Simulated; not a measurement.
# CdY, PBE: a self-consistent calculation at fixed positions

Program: an electronic-structure code (development build), plane waves with its own PAW datasets. The cell is a crystal's, with a point defect. It was generated, and needn't be a real material.

## Input

Lengths are in Å, energies in eV and positions fractional. Keys for the starting density, mixing and convergence are left out.

```yaml
crystal:
  lattice:
    - [3.632649, -0.056015, 0.055689]
    - [-0.056015, 3.873737, 0.007634]
    - [0.055689, 0.007634, 3.610067]
  atoms:
    - { symbol: Cd, position: [0.956953, 0.050885, 0.979071] }
    - { symbol: "Y", position: [0.524984, 0.465582, 0.531592] }
kpoints:
  mp_grid: { grid: [5, 5, 5], shift: [0.5, 0.0, 0.0] }
magnetization:
  spin_polarized: false
scf:
  occupations: { method: cold, width: 0.0126 }
  lower_state_search: "off"
hamiltonian:
  pseudopotentials: { kind: paw }
  xc: pbe
basis:
  ecutwfc: 420
```

## Result

- Free energy: -12103.4617 eV per cell, -6051.7309 eV per atom (its zero depends on the PAW datasets)
- Energy extrapolated to zero smearing: -12103.4618 eV per cell
- Valence electrons: 31
- k-points at the start of the run: 63
- Spin: not polarised

Electrons near each atom are the smooth valence density's integral over a sphere (radii in Å: Cd 1.40, Y 1.40). The spheres may overlap, only waves up to 11 Å⁻¹ are summed, and the values aren't ionic charges.

| Atom | Electrons |
|---|---|
| Cd 1 | 18.90 |
| Y 2 | 8.89 |

Long-wave Fourier components of the smooth valence density, as the integral over the cell of the density times exp(-iG·r), in electrons:

| h k l | d, Å | Re | Im |
|---|---|---|---|
| 0 1 0 | 3.872 | 8.23 | -6.37 |
| 1 0 0 | 3.630 | 8.28 | 5.05 |
| 0 0 1 | 3.609 | 8.75 | 3.24 |
| 1 -1 0 | 2.689 | 14.5 | 5.25 |
| 0 1 1 | 2.646 | 16.5 | -2.22 |
| 0 1 -1 | 2.634 | 15.0 | -3.55 |
| 1 1 0 | 2.610 | 16.4 | -0.34 |
| 1 0 1 | 2.600 | 15.2 | 3.20 |
| 1 0 -1 | 2.521 | 15.8 | 1.80 |
| 1 -1 1 | 2.177 | 4.67 | 8.51 |
| 1 1 1 | 2.141 | 6.60 | 1.28 |
| 1 -1 -1 | 2.136 | 5.61 | 4.94 |
| 1 1 -1 | 2.090 | 6.41 | -2.53 |
| 0 2 0 | 1.936 | 9.50 | -4.14 |

This state isn't known to be the ground state.
